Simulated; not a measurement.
# TlCs2F6, a composed functional: a self-consistent calculation at fixed positions

Program: an electronic-structure code (development build), plane waves with its own PAW datasets. The cell is a crystal's, with a point defect. It was generated, and needn't be a real material.

## Input

Lengths are in Å, energies in eV and positions fractional. Keys for the starting density, mixing and convergence are left out.

```yaml
crystal:
  lattice:
    - [-0.009961, 4.792198, 4.783598]
    - [4.779829, 0.000652, 4.772985]
    - [4.782129, 4.783884, -0.001648]
  atoms:
    - { symbol: Tl, position: [0.507647, 0.505283, 0.472133] }
    - { symbol: Cs, position: [0.245961, 0.261736, 0.261098] }
    - { symbol: Cs, position: [0.763018, 0.781701, 0.728421] }
    - { symbol: F, position: [0.745193, 0.256639, 0.227196] }
    - { symbol: F, position: [0.222052, 0.80179, 0.20564] }
    - { symbol: F, position: [0.21824, 0.769964, 0.795164] }
    - { symbol: F, position: [0.789125, 0.211024, 0.799134] }
    - { symbol: F, position: [0.213921, 0.232829, 0.788361] }
    - { symbol: F, position: [0.770446, 0.792439, 0.206132] }
kpoints:
  mp_grid: { grid: [3, 3, 3], shift: [0.0, 0.5, 0.0] }
magnetization:
  spin_polarized: false
scf:
  occupations: { method: fermi_dirac }
  lower_state_search: "off"
hamiltonian:
  pseudopotentials: { kind: paw }
  xc: { exchange: { slater: 0.71, rpbe: 0.29 }, correlation: lyp }
total_charge: -2
basis:
  ecutwfc: 420
```

## Result

- Free energy: -26918.2146 eV per cell, -2990.9127 eV per atom (its zero depends on the PAW datasets)
- Energy extrapolated to zero smearing: -26918.1581 eV per cell
- Valence electrons: 75
- k-points at the start of the run: 14
- Spin: not polarised

Electrons near each atom are the smooth valence density's integral over a sphere (radii in Å: Tl 1.40, Cs 1.40, F 0.96). The spheres may overlap, only waves up to 11 Å⁻¹ are summed, and the values aren't ionic charges.

| Atom | Electrons |
|---|---|
| Tl 1 | 11.12 |
| Cs 2 | 6.69 |
| Cs 3 | 6.69 |
| F 4 | 6.59 |
| F 5 | 6.57 |
| F 6 | 6.56 |
| F 7 | 6.56 |
| F 8 | 6.57 |
| F 9 | 6.57 |

Long-wave Fourier components of the smooth valence density, as its integral over the cell times exp(-iG·r), in electrons:

| h k l | d, Å | Re | Im |
|---|---|---|---|
| 1 0 0 | 5.535 | -3.35 | 0.57 |
| 0 0 1 | 5.523 | -1.27 | -1.94 |
| 1 1 1 | 5.520 | -3.83 | -1.25 |
| 0 1 0 | 5.519 | -2.72 | -0.14 |
| 1 0 1 | 4.788 | 13.1 | 3.18 |
| 0 1 1 | 4.786 | 12.3 | 2.89 |
| 1 1 0 | 4.779 | 12.7 | 0.82 |
| 1 -1 0 | 3.388 | 5.02 | -0.14 |
| 1 0 -1 | 3.386 | 4.90 | -4.78 |
| 2 1 1 | 3.385 | 4.84 | 0.98 |
| 1 1 2 | 3.382 | 5.40 | 3.61 |
| 0 1 -1 | 3.379 | 5.90 | -1.69 |
| 1 2 1 | 3.377 | 3.88 | -0.60 |
| 2 0 1 | 2.890 | -13.1 | 0.10 |

This state isn't known to be the ground state.
